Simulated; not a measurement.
# O8Li2K4V2, PBE: a self-consistent calculation at fixed positions

Program: an electronic-structure code (development build), plane waves with its own PAW datasets. The cell is strained, with displaced atoms. It was generated, and needn't be a real material.

## Input

Lengths are in Å, energies in eV and positions fractional. Keys for the starting density, mixing and convergence are left out.

```yaml
crystal:
  lattice:
    - [4.268827, 3.89756, 0.023328]
    - [4.28782, -3.918054, 0.026064]
    - [-0.013553, 0.002585, -7.559302]
  atoms:
    - { symbol: O, position: [0.099397, 0.09815, 0.8333] }
    - { symbol: O, position: [0.908635, 0.913047, 0.16218] }
    - { symbol: O, position: [0.272054, 0.28861, 0.521136] }
    - { symbol: O, position: [0.727382, 0.725143, 0.461805] }
    - { symbol: O, position: [0.208295, 0.572804, 0.833652] }
    - { symbol: O, position: [0.440512, 0.777425, 0.168097] }
    - { symbol: O, position: [0.797318, 0.439179, 0.165189] }
    - { symbol: O, position: [0.558176, 0.211311, 0.830813] }
    - { symbol: Li, position: [0.167302, 0.830483, 0.000231] }
    - { symbol: Li, position: [0.820228, 0.171443, 0.005686] }
    - { symbol: K, position: [0.209668, 0.780418, 0.501049] }
    - { symbol: K, position: [0.770031, 0.224666, 0.510895] }
    - { symbol: V, position: [0.709738, 0.718488, 0.242817], spin: 2.0 }
    - { symbol: V, position: [0.287765, 0.27883, 0.764194], spin: 2.0 }
    - { symbol: K, position: [0.30525, 0.306675, 0.178883] }
    - { symbol: K, position: [0.70367, 0.710272, 0.81724] }
kpoints:
  mp_grid: { grid: [3, 3, 3], shift: [0.0, 0.5, 0.0] }
magnetization:
  spin_polarized: true
scf:
  occupations: { method: fermi_dirac, width: 0.1147 }
hamiltonian:
  pseudopotentials: { kind: paw }
  xc: pbe
basis:
  ecutwfc: 420
```

## Result

- Free energy: -16940.6834 eV per cell, -1058.7927 eV per atom (its zero depends on the PAW datasets)
- Energy extrapolated to zero smearing: -16940.6834 eV per cell
- Valence electrons: 116
- k-points at the start of the run: 14
- Spin: collinear, with every site's spin moment under 0.01 μB

Electrons near each atom are the smooth valence density's integral over a sphere (radii in Å: O 0.95, Li 1.40, K 1.40, V 1.40). The spheres may overlap, only waves up to 11 Å⁻¹ are summed, and the values aren't ionic charges.

| Atom | Electrons |
|---|---|
| O 1 | 5.75 |
| O 2 | 5.68 |
| O 3 | 5.60 |
| O 4 | 5.74 |
| O 5 | 5.64 |
| O 6 | 5.75 |
| O 7 | 5.67 |
| O 8 | 5.76 |
| Li 9 | 3.47 |
| Li 10 | 3.43 |
| K 11 | 7.85 |
| K 12 | 7.85 |
| V 13 | 14.91 |
| V 14 | 14.65 |
| K 15 | 7.85 |
| K 16 | 7.84 |

Long-wave Fourier components of the smooth valence density, as its integral over the cell times exp(-iG·r), in electrons:

| h k l | d, Å | Re | Im |
|---|---|---|---|
| 0 0 1 | 7.559 | 3.83 | -0.02 |
| 0 1 0 | 5.785 | -4.51 | 0.38 |
| 1 0 0 | 5.757 | -4.54 | -0.03 |
| 0 1 -1 | 4.606 | -20.7 | -1.38 |
| 1 0 -1 | 4.590 | -20.8 | -0.78 |
| 0 1 1 | 4.581 | 22.1 | 0.89 |
| 1 0 1 | 4.570 | 21.0 | -0.20 |
| 1 1 0 | 4.278 | -14.0 | 1.53 |
| 1 -1 0 | 3.908 | 25.9 | -0.09 |
| 0 0 2 | 3.780 | -15.8 | 0.33 |
| 1 1 -1 | 3.735 | 11.6 | -0.24 |
| 1 1 1 | 3.711 | -11.6 | -0.45 |
| 1 -1 1 | 3.472 | 5.40 | -0.71 |
| 1 -1 -1 | 3.470 | 2.38 | 1.68 |

This state isn't known to be the ground state.
